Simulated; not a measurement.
# Si4Zr4, PBE: a self-consistent calculation at fixed positions

Program: an electronic-structure code (development build), plane waves with its own PAW datasets. The cell is strained, with displaced atoms. It was generated, and needn't be a real material.

## Input

Lengths are in Å, energies in eV and positions fractional. Keys for the starting density, mixing and convergence are left out.

```yaml
crystal:
  lattice:
    - [6.793464, 0.005213, -0.002098]
    - [0.002826, 3.682167, 0.005827]
    - [-0.001593, 0.008161, 5.165814]
  atoms:
    - { symbol: Si, position: [0.985666, 0.269393, 0.578269] }
    - { symbol: Si, position: [0.473423, 0.754144, 0.107907] }
    - { symbol: Si, position: [0.501116, 0.256667, 0.887566] }
    - { symbol: Si, position: [0.010003, 0.745316, 0.377613] }
    - { symbol: Zr, position: [0.183313, 0.218365, 0.106329] }
    - { symbol: Zr, position: [0.327211, 0.758707, 0.641909] }
    - { symbol: Zr, position: [0.691813, 0.302299, 0.371458] }
    - { symbol: Zr, position: [0.803025, 0.732226, 0.859592] }
kpoints:
  mp_grid: { grid: [3, 5, 4], shift: [0.5, 0.0, 0.0] }
magnetization:
  spin_polarized: false
scf:
  occupations: { method: fermi_dirac }
  lower_state_search: "off"
hamiltonian:
  pseudopotentials: { kind: paw }
  xc: pbe
basis:
  ecutwfc: 420
```

## Result

- Free energy: -19280.9549 eV per cell, -2410.1194 eV per atom (its zero depends on the PAW datasets)
- Energy extrapolated to zero smearing: -19280.8992 eV per cell
- Valence electrons: 64
- k-points at the start of the run: 31
- Spin: not polarised

Electrons near each atom are the smooth valence density's integral over a sphere (radii in Å: Si 1.40, Zr 1.40). The spheres may overlap, only waves up to 11 Å⁻¹ are summed, and the values aren't ionic charges.

| Atom | Electrons |
|---|---|
| Si 1 | 4.42 |
| Si 2 | 4.25 |
| Si 3 | 4.37 |
| Si 4 | 4.29 |
| Zr 5 | 10.40 |
| Zr 6 | 10.36 |
| Zr 7 | 10.41 |
| Zr 8 | 10.28 |

Long-wave Fourier components of the smooth valence density, as its integral over the cell times exp(-iG·r), in electrons:

| h k l | d, Å | Re | Im |
|---|---|---|---|
| 1 0 0 | 6.793 | -0.92 | 0.42 |
| 0 0 1 | 5.166 | 0.77 | 1.40 |
| 1 0 -1 | 4.113 | 1.90 | -0.64 |
| 1 0 1 | 4.111 | 2.18 | -3.44 |
| 0 1 0 | 3.682 | -1.69 | 0.48 |
| 2 0 0 | 3.397 | -12.9 | 0.81 |
| 1 1 0 | 3.239 | 0.70 | -5.51 |
| 1 -1 0 | 3.235 | 0.64 | -2.90 |
| 0 1 1 | 3.003 | -12.4 | -0.15 |
| 0 1 -1 | 2.994 | 16.0 | -0.75 |
| 2 0 -1 | 2.839 | 10.5 | -0.54 |
| 2 0 1 | 2.837 | -12.4 | -1.91 |
| 1 1 1 | 2.747 | -13.7 | -1.67 |
| 1 -1 -1 | 2.746 | 14.8 | 0.53 |

This state isn't known to be the ground state.
